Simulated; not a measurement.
# Ti4C2S2, PBE: a self-consistent calculation at fixed positions

Program: an electronic-structure code (development build), plane waves with its own PAW datasets. The cell is a slab in vacuum. It was generated, and needn't be a real material.

## Input

Lengths are in Å, energies in eV and positions fractional. Keys for the starting density, mixing and convergence are left out.

```yaml
crystal:
  lattice:
    - [3.296263, 0.0, 0.0]
    - [1.054738, 23.234402, 0.0]
    - [0.0, 0.0, 18.23165863]
  atoms:
    - { symbol: Ti, position: [0.37418, 0.148046, 0.48478967] }
    - { symbol: Ti, position: [0.848089, 0.392745, 0.51817507] }
    - { symbol: Ti, position: [0.362857, 0.298069, 0.46622198] }
    - { symbol: Ti, position: [0.719595, 0.539906, 0.49257516] }
    - { symbol: C, position: [0.22516, 0.599048, 0.53377802] }
    - { symbol: C, position: [0.066959, 0.842745, 0.48556301] }
    - { symbol: S, position: [0.914816, 0.223009, 0.5301961] }
    - { symbol: S, position: [0.537374, 0.973049, 0.5091433] }
kpoints:
  mp_grid: { grid: [6, 1, 1], shift: [0.5, 0.5, 0.0] }
magnetization:
  spin_polarized: false
scf:
  occupations: { method: fermi_dirac }
  lower_state_search: "off"
hamiltonian:
  pseudopotentials: { kind: paw }
  xc: pbe
efield:
  axis: 3
  dipole_correction: true
  amplitude: -0.236
basis:
  ecutwfc: 420
```

## Result

- Free energy: -12283.0887 eV per cell, -1535.3861 eV per atom (its zero depends on the PAW datasets)
- Energy extrapolated to zero smearing: -12282.6910 eV per cell
- Valence electrons: 68
- k-points at the start of the run: 3
- Spin: not polarised

Electrons near each atom are the smooth valence density's integral over a sphere (radii in Å: Ti 1.40, C 1.06, S 1.32). The spheres may overlap, only waves up to 11 Å⁻¹ are summed, and the values aren't ionic charges.

| Atom | Electrons |
|---|---|
| Ti 1 | 10.52 |
| Ti 2 | 10.47 |
| Ti 3 | 10.55 |
| Ti 4 | 10.54 |
| C 5 | 3.19 |
| C 6 | 2.79 |
| S 7 | 5.31 |
| S 8 | 4.75 |

Long-wave Fourier components of the smooth valence density, as the integral over the cell of the density times exp(-iG·r), in electrons:

| h k l | d, Å | Re | Im |
|---|---|---|---|
| 0 1 0 | 23.234 | -11.3 | -24.3 |
| 0 0 1 | 18.232 | -66.1 | -0.69 |
| 0 1 1 | 14.343 | 9.61 | 22.7 |
| 0 1 -1 | 14.343 | 12.5 | 24.4 |
| 0 2 0 | 11.617 | -0.40 | 1.13 |
| 0 2 1 | 9.797 | 0.43 | 0.74 |
| 0 2 -1 | 9.797 | -0.14 | -2.84 |
| 0 0 2 | 9.116 | 60.9 | 1.39 |
| 0 1 2 | 8.486 | -7.62 | -19.8 |
| 0 1 -2 | 8.486 | -13.0 | -22.9 |
| 0 3 0 | 7.745 | -4.89 | 12.3 |
| 0 2 2 | 7.171 | 0.15 | -2.56 |
| 0 2 -2 | 7.171 | 0.96 | 4.17 |
| 0 3 1 | 7.128 | 5.56 | -11.4 |

This state isn't known to be the ground state.
